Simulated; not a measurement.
# WI2F2, PBEsol with spin-orbit coupling: a self-consistent calculation at fixed positions

Program: an electronic-structure code (development build), plane waves with its own PAW datasets. The cell is a known structure type with other elements put in, at an estimated volume. It was generated, and needn't be a real material.

## Input

Lengths are in Å, energies in eV and positions fractional. Keys for the starting density, mixing and convergence are left out.

```yaml
crystal:
  lattice:
    - [0.0, 4.014663, 0.0]
    - [3.853764, 0.0, 0.0]
    - [1.926882, 2.007331, -8.547852]
  atoms:
    - { symbol: W, position: [0.0, 0.0, 0.0], spin: 1, spin_axis: [-0.37644, 0.89344, -0.24508] }
    - { symbol: I, position: [0.16072, 0.16072, 0.67856] }
    - { symbol: I, position: [0.83928, 0.83928, 0.32144] }
    - { symbol: F, position: [0.5, 0.0, 0.0] }
    - { symbol: F, position: [0.0, 0.5, 0.0] }
kpoints:
  mp_grid: { grid: [5, 5, 2], shift: [0.0, 0.0, 0.0] }
magnetization:
  noncollinear: true
  spin_orbit: true
scf:
  occupations: { method: fermi_dirac }
hamiltonian:
  pseudopotentials: { kind: paw_fr }
  xc: pbesol
basis:
  ecutwfc: 420
```

## Result

- Free energy: -26751.4842 eV per cell, -5350.2968 eV per atom (its zero depends on the PAW datasets)
- Energy extrapolated to zero smearing: -26751.4261 eV per cell
- Valence electrons: 62
- k-points at the start of the run: 26
- Spin: spinor wavefunctions
- Total spin moment of the cell: about (-0.3, 1.1, 0.1) μB

Electrons near each atom are the smooth valence density's integral over a sphere (radii in Å: W 1.40, I 1.40, F 0.96). The spheres may overlap, only waves up to 11 Å⁻¹ are summed, and the values aren't ionic charges. The spin moments are the program's own, under a smooth weight round each atom that overlaps its neighbours', so an atom can show some of a neighbour's spin and they needn't add up to the total.

| Atom | Electrons | Spin moment (x, y, z), μB |
|---|---|---|
| W 1 | 12.75 | -0.17, 0.64, 0.03 |
| I 2 | 15.07 | -0.01, 0.03, 0.00 |
| I 3 | 15.07 | -0.01, 0.03, 0.00 |
| F 4 | 6.76 | -0.04, 0.15, 0.01 |
| F 5 | 6.82 | -0.04, 0.14, 0.01 |

Long-wave Fourier components of the smooth valence density, as its integral over the cell times exp(-iG·r), in electrons:

| h k l | d, Å | Re | Im |
|---|---|---|---|
| 0 0 1 | 8.548 | 12.4 | 0.00 |
| 0 0 2 | 4.274 | 5.70 | 0.00 |
| 1 0 0 | 3.908 | 22.2 | 0.00 |
| 1 0 1 | 3.908 | 22.2 | 0.00 |
| 0 1 0 | 3.759 | 21.7 | 0.00 |
| 0 1 1 | 3.759 | 21.7 | 0.00 |
| 1 0 -1 | 3.282 | -13.6 | 0.00 |
| 1 0 2 | 3.282 | -13.6 | 0.00 |
| 0 1 2 | 3.192 | -13.3 | 0.00 |
| 0 1 -1 | 3.192 | -13.3 | 0.00 |
| 0 0 3 | 2.849 | 35.9 | 0.00 |
| 1 1 1 | 2.780 | 15.2 | 0.00 |
| 1 -1 0 | 2.780 | 15.2 | 0.00 |
| 1 1 0 | 2.644 | -11.4 | 0.00 |

This state isn't known to be the ground state.
